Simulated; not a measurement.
# Yb, PBE: a self-consistent calculation at fixed positions

Program: an electronic-structure code (development build), plane waves with its own PAW datasets. The cell is a known structure type with other elements put in, then strained and with its atoms displaced. It was generated, and needn't be a real material.

## Input

Lengths are in Å, energies in eV and positions fractional. Keys for the starting density, mixing and convergence are left out.

```yaml
crystal:
  lattice:
    - [-0.004842, 3.44645, 0.024559]
    - [3.459543, -0.004842, -0.018061]
    - [1.742511, 1.700189, -2.910267]
  atoms:
    - { symbol: Yb, position: [0.947932, 0.967828, 0.992834] }
kpoints:
  mp_grid: { grid: [6, 6, 6], shift: [0.5, 0.0, 0.5] }
magnetization:
  spin_polarized: true
scf:
  occupations: { method: cold, width: 0.2934 }
hamiltonian:
  pseudopotentials: { kind: paw }
  xc: pbe
basis:
  ecutwfc: 420
```

## Result

- Free energy: -13794.7998 eV per cell, -13794.7998 eV per atom (its zero depends on the PAW datasets)
- Energy extrapolated to zero smearing: -13794.8900 eV per cell
- Valence electrons: 24
- k-points at the start of the run: 108
- Spin: collinear
- Total spin moment of the cell: about 0.4 μB

Electrons near each atom are the smooth valence density's integral over a sphere (radii in Å: Yb 1.40). The spheres may overlap, only waves up to 11 Å⁻¹ are summed, and the values aren't ionic charges. The spin moments are the program's own, from other spheres that don't overlap.

| Atom | Electrons | Spin moment, μB |
|---|---|---|
| Yb 1 | 22.01 | 0.44 |

Long-wave Fourier components of the smooth valence density, as its integral over the cell times exp(-iG·r), in electrons:

| h k l | d, Å | Re | Im |
|---|---|---|---|
| 0 1 1 | 2.988 | 15.9 | 4.00 |
| 1 0 0 | 2.985 | 15.5 | 5.25 |
| 0 1 0 | 2.961 | 15.9 | 3.27 |
| 1 0 1 | 2.948 | 15.1 | 5.90 |
| 0 0 1 | 2.913 | 16.1 | 0.73 |
| 1 -1 0 | 2.445 | 14.3 | 1.80 |
| 1 1 1 | 2.438 | 12.1 | 7.80 |
| 1 -1 -1 | 1.889 | 11.2 | 0.90 |
| 1 1 0 | 1.872 | 9.60 | 5.62 |
| 1 1 2 | 1.867 | 9.03 | 6.44 |
| 1 -1 1 | 1.857 | 10.9 | 1.86 |
| 0 2 1 | 1.730 | 9.01 | 4.35 |
| 2 0 1 | 1.723 | 7.62 | 6.41 |
| 1 0 -1 | 1.702 | 9.42 | 2.73 |

This state isn't known to be the ground state.
